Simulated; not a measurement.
# CoSc3C4, PBE: a self-consistent calculation at fixed positions

Program: an electronic-structure code (development build), plane waves with its own PAW datasets. The cell is strained, with displaced atoms. It was generated, and needn't be a real material.

## Input

Lengths are in Å, energies in eV and positions fractional. Keys for the starting density, mixing and convergence are left out.

```yaml
crystal:
  lattice:
    - [-0.000951, 4.255444, 0.000511]
    - [3.29967, -0.000739, 0.002682]
    - [1.644623, 2.126651, -5.818247]
  atoms:
    - { symbol: Co, position: [0.985668, 0.52665, 0.987373] }
    - { symbol: Sc, position: [0.474447, 0.959736, 0.013457] }
    - { symbol: Sc, position: [0.825603, 0.777387, 0.381266] }
    - { symbol: Sc, position: [0.181336, 0.181339, 0.614533] }
    - { symbol: C, position: [0.461596, 0.646866, 0.764892] }
    - { symbol: C, position: [0.779278, 0.637978, 0.757422] }
    - { symbol: C, position: [0.540898, 0.407005, 0.251178] }
    - { symbol: C, position: [0.176043, 0.369621, 0.274911] }
kpoints:
  mp_grid: { grid: [5, 6, 3], shift: [0.0, 0.5, 0.0] }
magnetization:
  spin_polarized: false
scf:
  occupations: { method: fermi_dirac }
  lower_state_search: "off"
hamiltonian:
  pseudopotentials: { kind: paw }
  xc: pbe
basis:
  ecutwfc: 420
```

## Result

- Free energy: -12539.4776 eV per cell, -1567.4347 eV per atom (its zero depends on the PAW datasets)
- Energy extrapolated to zero smearing: -12539.4235 eV per cell
- Valence electrons: 66
- k-points at the start of the run: 45
- Spin: not polarised

Electrons near each atom are the smooth valence density's integral over a sphere (radii in Å: Co 1.39, Sc 1.40, C 1.06). The spheres may overlap, only waves up to 11 Å⁻¹ are summed, and the values aren't ionic charges.

| Atom | Electrons |
|---|---|
| Co 1 | 17.51 |
| Sc 2 | 10.35 |
| Sc 3 | 10.24 |
| Sc 4 | 10.15 |
| C 5 | 4.39 |
| C 6 | 4.45 |
| C 7 | 4.13 |
| C 8 | 4.21 |

Long-wave Fourier components of the smooth valence density, as its integral over the cell times exp(-iG·r), in electrons:

| h k l | d, Å | Re | Im |
|---|---|---|---|
| 0 0 1 | 5.820 | 10.9 | 0.24 |
| 1 0 0 | 3.997 | 9.51 | 0.19 |
| 1 0 1 | 3.996 | 6.08 | 1.47 |
| 0 1 0 | 3.176 | -9.31 | 5.17 |
| 0 1 1 | 3.173 | -7.79 | 4.35 |
| 0 0 2 | 2.910 | 10.7 | 2.43 |
| 1 0 -1 | 2.867 | -2.33 | -0.01 |
| 1 0 2 | 2.867 | -1.21 | 2.67 |
| 1 -1 0 | 2.608 | -1.68 | -3.41 |
| 1 1 1 | 2.607 | -1.92 | -0.94 |
| 0 1 -1 | 2.516 | -9.48 | 3.45 |
| 0 1 2 | 2.512 | -10.3 | -2.39 |
| 1 -1 1 | 2.381 | -23.7 | -1.66 |
| 1 1 0 | 2.381 | -23.2 | -3.01 |

This state isn't known to be the ground state.
